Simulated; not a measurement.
# Ni2Cl4, LDA: a self-consistent calculation at fixed positions

Program: an electronic-structure code (development build), plane waves with its own PAW datasets. The cell is a known structure type with other elements put in, at an estimated volume. It was generated, and needn't be a real material.

## Input

Lengths are in Å, energies in eV and positions fractional. Keys for the starting density, mixing and convergence are left out.

```yaml
crystal:
  lattice:
    - [5.77884064, 0.0, 0.0]
    - [0.0, 5.77884064, 0.0]
    - [0.0, 0.0, 3.79873058]
  atoms:
    - { symbol: Ni, position: [0.0, 0.0, 0.0], spin: 2.0 }
    - { symbol: Ni, position: [0.5, 0.5, 0.5], spin: -2.0 }
    - { symbol: Cl, position: [0.304, 0.304, 0.0] }
    - { symbol: Cl, position: [0.696, 0.696, 0.0] }
    - { symbol: Cl, position: [0.804, 0.196, 0.5] }
    - { symbol: Cl, position: [0.196, 0.804, 0.5] }
kpoints:
  mp_grid: { grid: [3, 3, 5], shift: [0.0, 0.0, 0.5] }
magnetization:
  spin_polarized: true
scf:
  occupations: { method: gaussian, width: 0.0156 }
hamiltonian:
  pseudopotentials: { kind: paw }
  xc: lda
basis:
  ecutwfc: 420
```

## Result

- Free energy: -15725.1165 eV per cell, -2620.8527 eV per atom (its zero depends on the PAW datasets)
- Energy extrapolated to zero smearing: -15725.1165 eV per cell
- Valence electrons: 64
- k-points at the start of the run: 12
- Spin: collinear
- Total spin moment of the cell: about 0.0 μB

Electrons near each atom are the smooth valence density's integral over a sphere (radii in Å: Ni 1.38, Cl 1.28). The spheres may overlap, only waves up to 11 Å⁻¹ are summed, and the values aren't ionic charges. The spin moments are the program's own, from other spheres that don't overlap.

| Atom | Electrons | Spin moment, μB |
|---|---|---|
| Ni 1 | 17.12 | 1.27 |
| Ni 2 | 17.12 | -1.27 |
| Cl 3 | 6.13 | -0.06 |
| Cl 4 | 6.13 | -0.06 |
| Cl 5 | 6.13 | 0.06 |
| Cl 6 | 6.13 | 0.06 |

Long-wave Fourier components of the smooth valence density, as its integral over the cell times exp(-iG·r), in electrons:

| h k l | d, Å | Re | Im |
|---|---|---|---|
| 1 1 0 | 4.086 | 32.2 | 0.00 |
| 1 -1 0 | 4.086 | 32.2 | 0.00 |
| 0 1 1 | 3.174 | 22.6 | 0.00 |
| 0 1 -1 | 3.174 | 22.6 | 0.00 |
| 1 0 1 | 3.174 | 22.6 | 0.00 |
| 1 0 -1 | 3.174 | 22.6 | 0.00 |
| 0 2 0 | 2.889 | 16.4 | 0.00 |
| 2 0 0 | 2.889 | 16.4 | 0.00 |
| 1 1 1 | 2.782 | -10.9 | 0.00 |
| 1 1 -1 | 2.782 | -10.9 | 0.00 |
| 1 -1 1 | 2.782 | 10.9 | 0.00 |
| 1 -1 -1 | 2.782 | 10.9 | 0.00 |
| 1 2 0 | 2.584 | 6.42 | 0.00 |
| 1 -2 0 | 2.584 | -6.42 | 0.00 |

This state isn't known to be the ground state.
